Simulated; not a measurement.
# Se2Au2, r2SCAN: a self-consistent calculation at fixed positions

Program: an electronic-structure code (development build), plane waves with its own PAW datasets. The cell is strained, with displaced atoms. It was generated, and needn't be a real material.

## Input

Lengths are in Å, energies in eV and positions fractional. Keys for the starting density, mixing and convergence are left out.

```yaml
crystal:
  lattice:
    - [-0.015541, 3.699597, -0.006325]
    - [4.272085, -1.867522, 0.017508]
    - [1.744457, 0.003056, -6.07325]
  atoms:
    - { symbol: Se, position: [0.100559, 0.258291, 0.279751] }
    - { symbol: Se, position: [0.814933, 0.701467, 0.697447] }
    - { symbol: Au, position: [0.444614, 0.984599, 0.509209] }
    - { symbol: Au, position: [0.011014, 0.010192, 0.005335] }
kpoints:
  mp_grid: { grid: [5, 5, 3], shift: [0.0, 0.0, 0.5] }
magnetization:
  spin_polarized: false
scf:
  occupations: { method: fermi_dirac, width: 0.0363 }
  lower_state_search: "off"
hamiltonian:
  pseudopotentials: { kind: paw }
  xc: r2scan
basis:
  ecutwfc: 500
```

## Result

- Free energy: -37283.0378 eV per cell, -9320.7594 eV per atom (its zero depends on the PAW datasets)
- Energy extrapolated to zero smearing: -37283.0378 eV per cell
- Valence electrons: 70
- k-points at the start of the run: 38
- Spin: not polarised

Electrons near each atom are the smooth valence density's integral over a sphere (radii in Å: Se 1.40, Au 1.40). The spheres may overlap, only waves up to 11 Å⁻¹ are summed, and the values aren't ionic charges.

| Atom | Electrons |
|---|---|
| Se 1 | 15.35 |
| Se 2 | 15.28 |
| Au 3 | 18.19 |
| Au 4 | 17.90 |

Long-wave Fourier components of the smooth valence density, as the integral over the cell of the density times exp(-iG·r), in electrons:

| h k l | d, Å | Re | Im |
|---|---|---|---|
| 0 0 1 | 6.079 | -7.19 | -0.13 |
| 0 1 0 | 4.102 | 24.3 | -0.09 |
| 0 1 1 | 3.935 | -22.1 | -6.41 |
| 1 -1 0 | 3.384 | 15.6 | -1.13 |
| 1 0 0 | 3.361 | 14.7 | -1.44 |
| 1 -1 -1 | 3.105 | 3.68 | 2.70 |
| 1 0 1 | 3.096 | 4.32 | -4.49 |
| 0 0 2 | 3.039 | 4.73 | -4.90 |
| 0 1 -1 | 3.038 | 21.9 | -1.00 |
| 0 1 2 | 2.841 | 35.1 | 1.82 |
| 1 -1 1 | 2.828 | 33.4 | 4.15 |
| 1 0 -1 | 2.808 | 33.4 | 6.37 |
| 1 0 2 | 2.396 | -2.44 | -4.56 |
| 1 -1 -2 | 2.395 | -3.04 | -2.68 |

This state isn't known to be the ground state.
